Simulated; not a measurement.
# Yb2Au4, a composed functional: a self-consistent calculation at fixed positions

Program: an electronic-structure code (development build), plane waves with its own PAW datasets. The cell is a known structure type with other elements put in, at an estimated volume. It was generated, and needn't be a real material.

## Input

Lengths are in Å, energies in eV and positions fractional. Keys for the starting density, mixing and convergence are left out.

```yaml
crystal:
  lattice:
    - [0.0, 3.913195, 3.913195]
    - [3.913195, 0.0, 3.913195]
    - [3.913195, 3.913195, 0.0]
  atoms:
    - { symbol: Yb, position: [0.0, 0.0, 0.0] }
    - { symbol: Yb, position: [0.25, 0.25, 0.25] }
    - { symbol: Au, position: [0.625, 0.625, 0.625] }
    - { symbol: Au, position: [0.125, 0.625, 0.625] }
    - { symbol: Au, position: [0.625, 0.625, 0.125] }
    - { symbol: Au, position: [0.625, 0.125, 0.625] }
kpoints:
  mp_grid: { grid: [4, 4, 4], shift: [0.0, 0.0, 0.0] }
magnetization:
  spin_polarized: false
scf:
  occupations: { method: fermi_dirac }
  lower_state_search: standard
hamiltonian:
  pseudopotentials: { kind: paw }
  xc: { exchange: r2scan, correlation: pbe }
basis:
  ecutwfc: 500
```

## Result

- Free energy: -80257.4685 eV per cell, -13376.2448 eV per atom (its zero depends on the PAW datasets)
- Energy extrapolated to zero smearing: -80257.3134 eV per cell
- Valence electrons: 124
- k-points at the start of the run: 8
- Spin: not polarised

Electrons near each atom are the smooth valence density's integral over a sphere (radii in Å: Yb 1.40, Au 1.40). The spheres may overlap, only waves up to 11 Å⁻¹ are summed, and the values aren't ionic charges.

| Atom | Electrons |
|---|---|
| Yb 1 | 22.03 |
| Yb 2 | 22.03 |
| Au 3 | 18.00 |
| Au 4 | 18.00 |
| Au 5 | 18.00 |
| Au 6 | 18.00 |

Long-wave Fourier components of the smooth valence density, as the integral over the cell of the density times exp(-iG·r), in electrons:

| h k l | d, Å | Re | Im |
|---|---|---|---|
| 0 1 0 | 4.519 | -1.74 | 1.74 |
| 1 0 0 | 4.519 | -1.74 | 1.74 |
| 0 0 1 | 4.519 | -1.74 | 1.74 |
| 1 1 1 | 4.519 | -1.74 | -1.74 |
| 0 1 -1 | 2.767 | 31.2 | 0.00 |
| 1 0 -1 | 2.767 | 31.2 | 0.00 |
| 1 2 1 | 2.767 | 31.2 | 0.00 |
| 1 -1 0 | 2.767 | 31.2 | 0.00 |
| 2 1 1 | 2.767 | 31.2 | 0.00 |
| 1 1 2 | 2.767 | 31.2 | 0.00 |
| 0 2 1 | 2.360 | 26.7 | 26.7 |
| 1 2 0 | 2.360 | 26.7 | 26.7 |
| 1 -1 1 | 2.360 | 26.7 | -26.7 |
| 1 -1 -1 | 2.360 | 26.7 | 26.7 |

This state isn't known to be the ground state.
